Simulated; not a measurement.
# CoBr2O2H4, PBEsol: a self-consistent calculation at fixed positions

Program: an electronic-structure code (development build), plane waves with its own PAW datasets. The cell is a known structure type with other elements put in, at an estimated volume. It was generated, and needn't be a real material.

## Input

Lengths are in Å, energies in eV and positions fractional. Keys for the starting density, mixing and convergence are left out.

```yaml
crystal:
  lattice:
    - [3.739411, 4.409215, 0.0]
    - [3.739411, -4.409215, 0.0]
    - [0.489134, 0.0, -3.665878]
  atoms:
    - { symbol: Co, position: [0.0, 0.0, 0.0] }
    - { symbol: Br, position: [0.2385, 0.2385, 0.4384] }
    - { symbol: Br, position: [0.7615, 0.7615, 0.5616] }
    - { symbol: O, position: [0.2396, 0.7604, 0.0] }
    - { symbol: O, position: [0.7604, 0.2396, 0.0] }
    - { symbol: H, position: [0.399, 0.781, 0.861] }
    - { symbol: H, position: [0.219, 0.601, 0.139] }
    - { symbol: H, position: [0.601, 0.219, 0.139] }
    - { symbol: H, position: [0.781, 0.399, 0.861] }
kpoints:
  mp_grid: { grid: [3, 3, 5], shift: [0.0, 0.0, 0.5] }
magnetization:
  spin_polarized: false
scf:
  occupations: { method: fermi_dirac }
  lower_state_search: "off"
hamiltonian:
  pseudopotentials: { kind: paw }
  xc: pbesol
basis:
  ecutwfc: 420
```

## Result

- Free energy: -11751.2699 eV per cell, -1305.6967 eV per atom (its zero depends on the PAW datasets)
- Energy extrapolated to zero smearing: -11751.1817 eV per cell
- Valence electrons: 47
- k-points at the start of the run: 16
- Spin: not polarised

Electrons near each atom are the smooth valence density's integral over a sphere (radii in Å: Co 1.39, Br 1.40, O 0.95, H 0.66). The spheres may overlap, only waves up to 11 Å⁻¹ are summed, and the values aren't ionic charges.

| Atom | Electrons |
|---|---|
| Co 1 | 16.35 |
| Br 2 | 6.08 |
| Br 3 | 6.08 |
| O 4 | 5.93 |
| O 5 | 5.93 |
| H 6 | 0.96 |
| H 7 | 0.96 |
| H 8 | 0.96 |
| H 9 | 0.96 |

Long-wave Fourier components of the smooth valence density, as its integral over the cell times exp(-iG·r), in electrons:

| h k l | d, Å | Re | Im |
|---|---|---|---|
| 0 1 0 | 5.675 | 15.9 | 0.00 |
| 1 0 0 | 5.675 | 15.9 | 0.00 |
| 1 -1 0 | 4.409 | 11.2 | 0.00 |
| 1 1 0 | 3.707 | 17.0 | 0.00 |
| 0 0 1 | 3.666 | 17.9 | 0.00 |
| 0 1 1 | 3.232 | 9.94 | 0.00 |
| 1 0 1 | 3.232 | 9.94 | 0.00 |
| 0 1 -1 | 2.946 | 14.6 | 0.00 |
| 1 0 -1 | 2.946 | 14.6 | 0.00 |
| 0 2 0 | 2.837 | -2.07 | 0.00 |
| 2 0 0 | 2.837 | -2.07 | 0.00 |
| 1 -1 1 | 2.819 | -1.90 | 0.00 |
| 1 -1 -1 | 2.819 | -1.90 | 0.00 |
| 1 1 1 | 2.798 | 26.4 | 0.00 |

This state isn't known to be the ground state.
